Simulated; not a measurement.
# KCdF6, B3LYP: a self-consistent calculation at fixed positions

Program: an electronic-structure code (development build), plane waves with its own PAW datasets. The cell is a known structure type with other elements put in, then strained and with its atoms displaced. It was generated, and needn't be a real material.

## Input

Lengths are in Å, energies in eV and positions fractional. Keys for the starting density, mixing and convergence are left out.

```yaml
crystal:
  lattice:
    - [3.962281, 2.268153, 2.573107]
    - [-3.943071, 2.250701, 2.559066]
    - [-0.005509, -4.54879, 2.592654]
  atoms:
    - { symbol: K, position: [0.511896, 0.53023, 0.544453] }
    - { symbol: Cd, position: [0.008128, 0.001195, 0.979712] }
    - { symbol: F, position: [0.275174, 0.280072, 0.943852] }
    - { symbol: F, position: [0.926256, 0.273867, 0.282225] }
    - { symbol: F, position: [0.255309, 0.932123, 0.288047] }
    - { symbol: F, position: [0.019729, 0.697307, 0.708249] }
    - { symbol: F, position: [0.744801, 0.721517, 0.032705] }
    - { symbol: F, position: [0.707822, 0.016889, 0.723023] }
kpoints:
  mp_grid: { grid: [2, 2, 2], shift: [0, 0, 0] }
magnetization:
  spin_polarized: false
scf:
  occupations: { method: gaussian, width: 0.1213 }
hamiltonian:
  pseudopotentials: { kind: paw }
  xc: b3lyp
basis:
  ecutwfc: 420
```

## Result

The hybrid ran on the mesh above. Its free energy and density were then corrected to a 4×4×4 mesh, by adding the change that a BLYP run showed between the two meshes.

- Free energy: -14669.0815 eV per cell, -1833.6352 eV per atom (its zero depends on the PAW datasets)
- Valence electrons: 71
- k-points at the start of the run: 8
- Spin: not polarised

Electrons near each atom are the smooth valence density's integral over a sphere (radii in Å: K 1.40, Cd 1.40, F 0.96). The spheres may overlap, only waves up to 11 Å⁻¹ are summed, and the values aren't ionic charges.

| Atom | Electrons |
|---|---|
| K 1 | 7.80 |
| Cd 2 | 19.37 |
| F 3 | 6.62 |
| F 4 | 6.56 |
| F 5 | 6.57 |
| F 6 | 6.63 |
| F 7 | 6.59 |
| F 8 | 6.62 |

Long-wave Fourier components of the smooth valence density, as its integral over the cell times exp(-iG·r), in electrons:

| h k l | d, Å | Re | Im |
|---|---|---|---|
| 0 0 1 | 5.127 | 16.6 | 4.94 |
| 1 0 0 | 5.123 | 18.9 | 1.63 |
| 0 1 0 | 5.096 | 16.7 | 2.91 |
| 1 -1 0 | 3.953 | 22.3 | -0.92 |
| 1 0 -1 | 3.944 | 22.5 | 0.11 |
| 0 1 -1 | 3.929 | 22.6 | -1.40 |
| 1 0 1 | 3.371 | 11.3 | -1.59 |
| 0 1 1 | 3.365 | 10.5 | -1.94 |
| 1 1 0 | 3.348 | 10.2 | -0.91 |
| 1 -1 -1 | 3.132 | 22.0 | -6.28 |
| 1 -1 1 | 3.129 | 20.1 | 4.06 |
| 1 1 -1 | 3.106 | 19.0 | 4.36 |
| 1 1 1 | 2.575 | -20.8 | -2.19 |
| 0 0 2 | 2.564 | 5.33 | 2.02 |

This state isn't known to be the ground state.
